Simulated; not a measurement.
# S4Cs2Fe2, r2SCAN +U: a self-consistent calculation at fixed positions

Program: an electronic-structure code (development build), plane waves with its own PAW datasets. The cell matches entry 1534325 of the Crystallography Open Database, at 0.962 times its volume per atom.

## Input

Lengths are in Å, energies in eV and positions fractional. Keys for the starting density, mixing and convergence are left out.

```yaml
crystal:
  lattice:
    - [-3.51946987, 5.88388231, 2.67538944]
    - [3.51946987, -5.88388231, 2.67538944]
    - [3.51946987, 5.88388231, -2.67538944]
  atoms:
    - { symbol: S, position: [0.0, 0.244, 0.244] }
    - { symbol: S, position: [0.0, 0.756, 0.756] }
    - { symbol: Cs, position: [0.329, 0.0, 0.329] }
    - { symbol: Cs, position: [0.671, 0.0, 0.671] }
    - { symbol: Fe, position: [0.242, 0.242, 0.0] }
    - { symbol: Fe, position: [0.758, 0.758, 0.0] }
    - { symbol: S, position: [0.651, 0.5, 0.151] }
    - { symbol: S, position: [0.349, 0.5, 0.849] }
kpoints:
  mp_grid: { grid: [4, 4, 3], shift: [0.0, 0.0, 0.5] }
magnetization:
  spin_polarized: true
scf:
  occupations: { method: fermi_dirac }
hamiltonian:
  pseudopotentials: { kind: paw }
  xc: r2scan
  hubbard:
    projectors: all-electron-ortho-atomic
    sites: [{ species: Fe, l: d, u_eff: 5.61 }]
total_charge: 1
basis:
  ecutwfc: 500
```

## Result

- Free energy: -23974.6912 eV per cell, -2996.8364 eV per atom (its zero depends on the PAW datasets)
- Energy extrapolated to zero smearing: -23974.6178 eV per cell
- Valence electrons: 73
- k-points at the start of the run: 26 (the crystal's symmetry wasn't imposed)
- Spin: collinear
- Total spin moment of the cell: about 0.0 μB

Electrons near each atom are the smooth valence density's integral over a sphere (radii in Å: S 1.32, Cs 1.40, Fe 1.40). The spheres may overlap, only waves up to 11 Å⁻¹ are summed, and the values aren't ionic charges. The spin moments are the program's own, from other spheres that don't overlap.

| Atom | Electrons | Spin moment, μB |
|---|---|---|
| S 1 | 5.45 | 0.00 |
| S 2 | 5.45 | 0.00 |
| Cs 3 | 6.66 | 0.00 |
| Cs 4 | 6.66 | 0.00 |
| Fe 5 | 15.87 | -3.56 |
| Fe 6 | 15.87 | 3.56 |
| S 7 | 5.37 | 0.00 |
| S 8 | 5.37 | 0.00 |

Long-wave Fourier components of the smooth valence density, as its integral over the cell times exp(-iG·r), in electrons:

| h k l | d, Å | Re | Im |
|---|---|---|---|
| 0 0 1 | 6.041 | 28.6 | 0.00 |
| 1 -1 0 | 6.041 | 28.6 | 0.00 |
| 1 -1 1 | 5.884 | 28.1 | 0.00 |
| 0 1 -1 | 4.871 | -0.33 | 0.00 |
| 1 0 0 | 4.871 | -0.33 | 0.00 |
| 0 1 0 | 4.260 | 3.56 | 0.00 |
| 1 0 -1 | 4.260 | 3.56 | 0.00 |
| 1 -1 -1 | 3.519 | 32.1 | 0.00 |
| 0 1 -2 | 3.450 | -0.61 | 0.00 |
| 1 0 1 | 3.450 | -0.61 | 0.00 |
| 1 -2 1 | 3.450 | -0.61 | 0.00 |
| 2 -1 0 | 3.450 | -0.61 | 0.00 |
| 1 -1 2 | 3.426 | 25.7 | 0.00 |
| 2 -2 1 | 3.426 | 25.7 | 0.00 |

This state isn't known to be the ground state.
